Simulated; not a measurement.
# YRh3Ga, a composed functional: a self-consistent calculation at fixed positions

Program: an electronic-structure code (development build), plane waves with its own PAW datasets. The cell is a known structure type with other elements put in, at an estimated volume. It was generated, and needn't be a real material.

## Input

Lengths are in Å, energies in eV and positions fractional. Keys for the starting density, mixing and convergence are left out.

```yaml
crystal:
  lattice:
    - [4.321411, 0.0, 0.0]
    - [0.0, 4.321411, 0.0]
    - [0.0, 0.0, 4.321411]
  atoms:
    - { symbol: "Y", position: [0.0, 0.0, 0.0] }
    - { symbol: Rh, position: [0.0, 0.5, 0.5] }
    - { symbol: Rh, position: [0.5, 0.0, 0.5] }
    - { symbol: Rh, position: [0.5, 0.5, 0.0] }
    - { symbol: Ga, position: [0.5, 0.5, 0.5] }
kpoints:
  mp_grid: { grid: [4, 4, 4], shift: [0.5, 0.5, 0.5] }
magnetization:
  spin_polarized: false
scf:
  occupations: { method: fermi_dirac, width: 0.0256 }
  lower_state_search: "off"
hamiltonian:
  pseudopotentials: { kind: paw }
  xc: { exchange: r2scan, correlation: pbesol }
basis:
  ecutwfc: 500
```

## Result

- Free energy: -26932.0142 eV per cell, -5386.4028 eV per atom (its zero depends on the PAW datasets)
- Energy extrapolated to zero smearing: -26932.0125 eV per cell
- Valence electrons: 75
- k-points at the start of the run: 4
- Spin: not polarised

Electrons near each atom are the smooth valence density's integral over a sphere (radii in Å: Y 1.40, Rh 1.40, Ga 1.40). The spheres may overlap, only waves up to 11 Å⁻¹ are summed, and the values aren't ionic charges.

| Atom | Electrons |
|---|---|
| Y 1 | 8.87 |
| Rh 2 | 16.71 |
| Rh 3 | 16.71 |
| Rh 4 | 16.71 |
| Ga 5 | 14.38 |

Long-wave Fourier components of the smooth valence density, as its integral over the cell times exp(-iG·r), in electrons:

| h k l | d, Å | Re | Im |
|---|---|---|---|
| 0 0 1 | 4.321 | -16.9 | 0.00 |
| 0 1 0 | 4.321 | -16.9 | 0.00 |
| 1 0 0 | 4.321 | -16.9 | 0.00 |
| 0 1 1 | 3.056 | 3.52 | 0.00 |
| 0 1 -1 | 3.056 | 3.52 | 0.00 |
| 1 0 1 | 3.056 | 3.52 | 0.00 |
| 1 0 -1 | 3.056 | 3.52 | 0.00 |
| 1 1 0 | 3.056 | 3.52 | 0.00 |
| 1 -1 0 | 3.056 | 3.52 | 0.00 |
| 1 1 1 | 2.495 | 22.9 | 0.00 |
| 1 1 -1 | 2.495 | 22.9 | 0.00 |
| 1 -1 1 | 2.495 | 22.9 | 0.00 |
| 1 -1 -1 | 2.495 | 22.9 | 0.00 |
| 0 0 2 | 2.161 | 33.2 | 0.00 |

This state isn't known to be the ground state.
